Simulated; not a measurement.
# Ca2Mo2O8, r2SCAN with spin-orbit coupling: a self-consistent calculation at fixed positions

Program: an electronic-structure code (development build), plane waves with its own PAW datasets. The cell is strained, with displaced atoms. It was generated, and needn't be a real material.

## Input

Lengths are in Å, energies in eV and positions fractional. Keys for the starting density, mixing and convergence are left out.

```yaml
crystal:
  lattice:
    - [-2.53193809, 5.28930123, 2.50174687]
    - [2.49320765, -5.35203097, 2.67976533]
    - [2.56057065, 5.36541675, -2.63351898]
  atoms:
    - { symbol: Ca, position: [0.61049408, 0.25204201, 0.86681182] }
    - { symbol: Ca, position: [0.38763065, 0.75198769, 0.13467088] }
    - { symbol: Mo, position: [0.12651699, 0.24390708, 0.3668847] }
    - { symbol: Mo, position: [0.87702775, 0.75699725, 0.63588153] }
    - { symbol: O, position: [0.16752567, 0.10774908, 0.86352367] }
    - { symbol: O, position: [0.75406802, 0.38155664, 0.55446682] }
    - { symbol: O, position: [0.82868587, 0.88545053, 0.13445424] }
    - { symbol: O, position: [0.25011892, 0.62254606, 0.44279307] }
    - { symbol: O, position: [0.0426021, 0.31900971, 0.71397634] }
    - { symbol: O, position: [0.3933066, 0.17817861, 0.2205599] }
    - { symbol: O, position: [0.95889604, 0.67398991, 0.28105577] }
    - { symbol: O, position: [0.6117062, 0.82610791, 0.78132656] }
kpoints:
  mp_grid: { grid: [4, 5, 4], shift: [0.5, 0.5, 0.5] }
magnetization:
  noncollinear: true
  spin_orbit: true
scf:
  occupations: { method: fermi_dirac, width: 0.09 }
hamiltonian:
  pseudopotentials: { kind: paw_fr }
  xc: r2scan
basis:
  ecutwfc: 500
```

## Result

- Free energy: -18122.9032 eV per cell, -1510.2419 eV per atom (its zero depends on the PAW datasets)
- Energy extrapolated to zero smearing: -18122.9032 eV per cell
- Valence electrons: 96
- k-points at the start of the run: 40
- Spin: spinor wavefunctions, with every site's spin moment under 0.01 μB

Electrons near each atom are the smooth valence density's integral over a sphere (radii in Å: Ca 1.40, Mo 1.40, O 0.95). The spheres may overlap, only waves up to 11 Å⁻¹ are summed, and the values aren't ionic charges.

| Atom | Electrons |
|---|---|
| Ca 1 | 8.59 |
| Ca 2 | 8.61 |
| Mo 3 | 14.97 |
| Mo 4 | 15.25 |
| O 5 | 6.14 |
| O 6 | 5.97 |
| O 7 | 6.07 |
| O 8 | 5.92 |
| O 9 | 5.74 |
| O 10 | 5.81 |
| O 11 | 5.74 |
| O 12 | 5.81 |

Long-wave Fourier components of the smooth valence density, as its integral over the cell times exp(-iG·r), in electrons:

| h k l | d, Å | Re | Im |
|---|---|---|---|
| 1 -1 1 | 5.326 | 1.79 | 0.28 |
| 0 1 -1 | 4.704 | 10.8 | -0.07 |
| 1 0 0 | 4.614 | 10.7 | -0.07 |
| 0 0 1 | 4.575 | -6.97 | -0.04 |
| 1 -1 0 | 4.557 | 8.20 | -0.34 |
| 0 1 0 | 3.621 | 1.13 | 0.14 |
| 1 0 -1 | 3.614 | 0.79 | -0.03 |
| 0 1 -2 | 3.020 | -27.7 | -0.29 |
| 1 -2 1 | 3.013 | 27.5 | -0.41 |
| 1 0 1 | 2.976 | -26.8 | 0.60 |
| 1 -2 2 | 2.963 | -5.33 | 0.59 |
| 2 -1 0 | 2.962 | 26.9 | 0.00 |
| 1 -1 2 | 2.913 | -8.62 | 0.32 |
| 2 -2 1 | 2.898 | 6.45 | -0.82 |

This state isn't known to be the ground state.
